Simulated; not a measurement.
# NbCrF6, PBE: a self-consistent calculation at fixed positions

Program: an electronic-structure code (development build), plane waves with its own PAW datasets. The cell is strained, with displaced atoms. It was generated, and needn't be a real material.

## Input

Lengths are in Å, energies in eV and positions fractional. Keys for the starting density, mixing and convergence are left out.

```yaml
crystal:
  lattice:
    - [0.017347, 5.581418, -0.010023]
    - [5.573843, 0.017347, 0.022704]
    - [2.778275, 2.807028, -4.274015]
  atoms:
    - { symbol: Nb, position: [0.012254, 0.001748, 0.998524], spin: 1, spin_axis: [1.0, 0.0, 0.0] }
    - { symbol: Cr, position: [0.490507, 0.48594, 0.012568], spin: 3, spin_axis: [-0.5, 0.86602, 0.0] }
    - { symbol: F, position: [0.249974, 0.233267, 0.003063] }
    - { symbol: F, position: [0.251799, 0.76227, 0.989881] }
    - { symbol: F, position: [0.762028, 0.756672, 0.999516] }
    - { symbol: F, position: [0.752589, 0.243228, 0.99942] }
    - { symbol: F, position: [0.206418, 0.198617, 0.575401] }
    - { symbol: F, position: [0.787803, 0.787393, 0.431753] }
kpoints:
  mp_grid: { grid: [4, 4, 4], shift: [0.5, 0.5, 0.5] }
magnetization:
  noncollinear: true
  spin_orbit: false
scf:
  occupations: { method: fermi_dirac }
hamiltonian:
  pseudopotentials: { kind: paw }
  xc: pbe
basis:
  ecutwfc: 420
```

## Result

- Free energy: -12784.4022 eV per cell, -1598.0503 eV per atom (its zero depends on the PAW datasets)
- Energy extrapolated to zero smearing: -12784.3464 eV per cell
- Valence electrons: 69
- k-points at the start of the run: 32
- Spin: spinor wavefunctions
- Total spin moment of the cell: about (-1.8, 3.0, 0.0) μB

Electrons near each atom are the smooth valence density's integral over a sphere (radii in Å: Nb 1.40, Cr 1.40, F 0.96). The spheres may overlap, only waves up to 11 Å⁻¹ are summed, and the values aren't ionic charges. The spin moments are the program's own, under a smooth weight round each atom that overlaps its neighbours', so an atom can show some of a neighbour's spin and they needn't add up to the total.

| Atom | Electrons | Spin moment (x, y, z), μB |
|---|---|---|
| Nb 1 | 12.71 | 0.20, -0.35, 0.00 |
| Cr 2 | 13.24 | -1.74, 2.98, 0.00 |
| F 3 | 6.81 | -0.05, 0.08, 0.00 |
| F 4 | 6.80 | -0.04, 0.06, 0.00 |
| F 5 | 6.76 | -0.03, 0.05, 0.00 |
| F 6 | 6.78 | -0.06, 0.10, 0.00 |
| F 7 | 6.80 | -0.03, 0.04, 0.00 |
| F 8 | 6.77 | -0.02, 0.04, 0.00 |

Long-wave Fourier components of the smooth valence density, as its integral over the cell times exp(-iG·r), in electrons:

| h k l | d, Å | Re | Im |
|---|---|---|---|
| 0 1 0 | 4.688 | 3.14 | -0.90 |
| 1 0 1 | 4.683 | 1.09 | -0.38 |
| 1 0 0 | 4.668 | 1.60 | -1.27 |
| 0 1 1 | 4.654 | 1.22 | -0.05 |
| 0 0 1 | 4.280 | 33.6 | -0.22 |
| 1 1 1 | 3.956 | 31.3 | 0.78 |
| 1 -1 0 | 3.932 | 31.2 | -2.07 |
| 1 1 0 | 2.910 | 6.31 | -0.05 |
| 1 -1 1 | 2.908 | 6.02 | -2.14 |
| 1 1 2 | 2.901 | 5.62 | -0.08 |
| 1 -1 -1 | 2.884 | 5.75 | -0.32 |
| 2 0 1 | 2.791 | 4.59 | 0.43 |
| 0 2 1 | 2.787 | 4.64 | 0.93 |
| 0 1 -1 | 2.548 | -7.58 | -1.98 |

This state isn't known to be the ground state.
